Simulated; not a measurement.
# As2SrOs2, a composed functional: a self-consistent calculation at fixed positions

Program: an electronic-structure code (development build), plane waves with its own PAW datasets. The cell is a known structure type with other elements put in, then strained and with its atoms displaced. It was generated, and needn't be a real material.

## Input

Lengths are in Å, energies in eV and positions fractional. Keys for the starting density, mixing and convergence are left out.

```yaml
crystal:
  lattice:
    - [-0.08523, 4.357807, 0.027024]
    - [4.42568, -0.08523, 0.06702]
    - [2.091777, 2.104657, -5.199713]
  atoms:
    - { symbol: As, position: [0.429824, 0.396927, 0.224441] }
    - { symbol: As, position: [0.634403, 0.665034, 0.776126] }
    - { symbol: Sr, position: [0.054652, 0.891305, 0.011154] }
    - { symbol: Os, position: [0.745929, 0.243241, 0.537548], spin: 2.0 }
    - { symbol: Os, position: [0.222377, 0.727872, 0.482356], spin: 2.0 }
kpoints:
  mp_grid: { grid: [3, 3, 2], shift: [0, 0, 0] }
magnetization:
  spin_polarized: true
scf:
  occupations: { method: fermi_dirac, width: 0.0885 }
hamiltonian:
  pseudopotentials: { kind: paw }
  xc:
    exchange: hjs_pbesol
    correlation: pbesol
    exx: { coeff: 0.216, omega: 0.256 }
basis:
  ecutwfc: 420
```

## Result

The hybrid ran on the mesh above. Its free energy and density were then corrected to a 5×5×4 mesh, by adding the change that a PBEsol run showed between the two meshes.

- Free energy: -35718.4665 eV per cell, -7143.6933 eV per atom (its zero depends on the PAW datasets)
- Valence electrons: 72
- k-points at the start of the run: 10
- Spin: collinear, with every site's spin moment under 0.01 μB

Electrons near each atom are the smooth valence density's integral over a sphere (radii in Å: As 1.40, Sr 1.40, Os 1.40). The spheres may overlap, only waves up to 11 Å⁻¹ are summed, and the values aren't ionic charges.

| Atom | Electrons |
|---|---|
| As 1 | 14.33 |
| As 2 | 14.47 |
| Sr 3 | 8.18 |
| Os 4 | 14.73 |
| Os 5 | 14.75 |

Long-wave Fourier components of the smooth valence density, as its integral over the cell times exp(-iG·r), in electrons:

| h k l | d, Å | Re | Im |
|---|---|---|---|
| 0 0 1 | 5.245 | -14.4 | 1.11 |
| 0 1 0 | 4.120 | -11.7 | 6.97 |
| 1 0 0 | 4.041 | -10.9 | 1.80 |
| 0 1 1 | 4.031 | -9.16 | 7.60 |
| 1 0 1 | 4.004 | -16.5 | 0.68 |
| 1 -1 0 | 3.165 | 3.64 | -4.57 |
| 1 1 1 | 3.044 | 5.63 | -8.90 |
| 0 1 -1 | 2.784 | 12.7 | 0.26 |
| 1 0 -1 | 2.744 | 14.0 | -2.52 |
| 1 -1 1 | 2.725 | 17.1 | -4.50 |
| 1 0 2 | 2.709 | 20.5 | -4.14 |
| 0 1 2 | 2.703 | 4.34 | 0.83 |
| 1 -1 -1 | 2.695 | 24.7 | -2.21 |
| 1 1 0 | 2.668 | 20.6 | 3.76 |

This state isn't known to be the ground state.
